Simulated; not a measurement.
# SnSe4Cu2Bi, PBE: a self-consistent calculation at fixed positions

Program: an electronic-structure code (development build), plane waves with its own PAW datasets. The cell is a known structure type with other elements put in, then strained and with its atoms displaced. It was generated, and needn't be a real material.

## Input

Lengths are in Å, energies in eV and positions fractional. Keys for the starting density, mixing and convergence are left out.

```yaml
crystal:
  lattice:
    - [0.056548, 5.911367, 0.010284]
    - [5.759911, 0.056548, -0.003814]
    - [2.911965, 2.973885, -5.669825]
  atoms:
    - { symbol: Sn, position: [0.517847, 0.528274, 0.00878] }
    - { symbol: Se, position: [0.425928, 0.379938, 0.679977] }
    - { symbol: Se, position: [0.583604, 0.093904, 0.281714] }
    - { symbol: Se, position: [0.895005, 0.916785, 0.738957] }
    - { symbol: Se, position: [0.138178, 0.610374, 0.306374] }
    - { symbol: Cu, position: [0.729858, 0.253399, 0.543247] }
    - { symbol: Cu, position: [0.237278, 0.771322, 0.466254] }
    - { symbol: Bi, position: [0.001567, 0.010624, 0.017217] }
kpoints:
  mp_grid: { grid: [4, 4, 3], shift: [0.5, 0.0, 0.0] }
magnetization:
  spin_polarized: false
scf:
  occupations: { method: fermi_dirac }
  lower_state_search: "off"
hamiltonian:
  pseudopotentials: { kind: paw }
  xc: pbe
basis:
  ecutwfc: 420
```

## Result

- Free energy: -53545.3532 eV per cell, -6693.1691 eV per atom (its zero depends on the PAW datasets)
- Energy extrapolated to zero smearing: -53545.3012 eV per cell
- Valence electrons: 131
- k-points at the start of the run: 24
- Spin: not polarised

Electrons near each atom are the smooth valence density's integral over a sphere (radii in Å: Sn 1.40, Se 1.40, Cu 1.40, Bi 1.40). The spheres may overlap, only waves up to 11 Å⁻¹ are summed, and the values aren't ionic charges.

| Atom | Electrons |
|---|---|
| Sn 1 | 12.28 |
| Se 2 | 15.57 |
| Se 3 | 15.20 |
| Se 4 | 15.24 |
| Se 5 | 15.59 |
| Cu 6 | 19.12 |
| Cu 7 | 19.12 |
| Bi 8 | 12.92 |

Long-wave Fourier components of the smooth valence density, as its integral over the cell times exp(-iG·r), in electrons:

| h k l | d, Å | Re | Im |
|---|---|---|---|
| 0 0 1 | 5.673 | -25.0 | -1.12 |
| 1 0 0 | 5.250 | -4.89 | -0.34 |
| 1 0 1 | 5.234 | -9.13 | 7.34 |
| 0 1 1 | 5.138 | 14.2 | 3.39 |
| 0 1 0 | 5.133 | 5.21 | -0.40 |
| 1 1 1 | 4.165 | -13.0 | -3.38 |
| 1 -1 0 | 4.085 | -12.2 | -5.16 |
| 1 1 0 | 3.360 | 50.9 | 41.6 |
| 1 1 2 | 3.355 | 40.7 | -48.8 |
| 1 -1 -1 | 3.321 | 44.5 | -34.2 |
| 1 -1 1 | 3.310 | 49.6 | 48.3 |
| 1 0 -1 | 3.191 | 15.6 | 3.46 |
| 1 0 2 | 3.181 | 14.6 | 5.78 |
| 0 1 2 | 3.163 | -26.3 | 4.35 |

This state isn't known to be the ground state.
